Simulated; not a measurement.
# InTeO4, PBE with spin-orbit coupling: a self-consistent calculation at fixed positions

Program: an electronic-structure code (development build), plane waves with its own PAW datasets. The cell is a known structure type with other elements put in, at an estimated volume. It was generated, and needn't be a real material.

## Input

Lengths are in Å, energies in eV and positions fractional. Keys for the starting density, mixing and convergence are left out.

```yaml
crystal:
  lattice:
    - [-2.685406, 2.685406, 3.639]
    - [2.685406, -2.685406, 3.639]
    - [2.685406, 2.685406, -3.639]
  atoms:
    - { symbol: In, position: [0.0, 0.0, 0.0] }
    - { symbol: Te, position: [0.25, 0.75, 0.5] }
    - { symbol: O, position: [0.389, 0.35, 0.503] }
    - { symbol: O, position: [0.65, 0.153, 0.039] }
    - { symbol: O, position: [0.847, 0.886, 0.497] }
    - { symbol: O, position: [0.114, 0.611, 0.961] }
kpoints:
  mp_grid: { grid: [4, 4, 5], shift: [0.0, 0.0, 0.5] }
magnetization:
  noncollinear: true
  spin_orbit: true
scf:
  occupations: { method: fermi_dirac }
hamiltonian:
  pseudopotentials: { kind: paw_fr }
  xc: pbe
basis:
  ecutwfc: 420
```

## Result

- Free energy: -14844.2992 eV per cell, -2474.0499 eV per atom (its zero depends on the PAW datasets)
- Energy extrapolated to zero smearing: -14844.2307 eV per cell
- Valence electrons: 53
- k-points at the start of the run: 42
- Spin: spinor wavefunctions, with every site's spin moment under 0.01 μB

Electrons near each atom are the smooth valence density's integral over a sphere (radii in Å: In 1.40, Te 1.40, O 0.95). The spheres may overlap, only waves up to 11 Å⁻¹ are summed, and the values aren't ionic charges.

| Atom | Electrons |
|---|---|
| In 1 | 11.68 |
| Te 2 | 13.71 |
| O 3 | 5.44 |
| O 4 | 5.44 |
| O 5 | 5.44 |
| O 6 | 5.44 |

Long-wave Fourier components of the smooth valence density, as its integral over the cell times exp(-iG·r), in electrons:

| h k l | d, Å | Re | Im |
|---|---|---|---|
| 1 0 -1 | 4.322 | 9.28 | 9.84 |
| 0 1 0 | 4.322 | 9.28 | 9.84 |
| 0 1 -1 | 4.322 | 9.28 | -9.84 |
| 1 0 0 | 4.322 | 9.28 | -9.84 |
| 1 -1 0 | 3.798 | -2.23 | 0.00 |
| 0 0 1 | 3.798 | -2.23 | 0.00 |
| 1 1 -1 | 3.639 | -0.20 | 0.00 |
| 1 -1 -1 | 2.685 | -0.69 | 0.00 |
| 1 -1 1 | 2.685 | -0.69 | 0.00 |
| 2 0 -1 | 2.627 | 15.0 | -15.7 |
| 0 2 -1 | 2.627 | 15.0 | -15.7 |
| 1 1 0 | 2.627 | 15.0 | 15.7 |
| 1 1 -2 | 2.627 | 15.0 | 15.7 |
| 0 1 1 | 2.281 | 3.50 | -8.29 |

A later search on this cell and these settings reached a state 5.6 meV per atom lower, so the state above isn't the ground state.
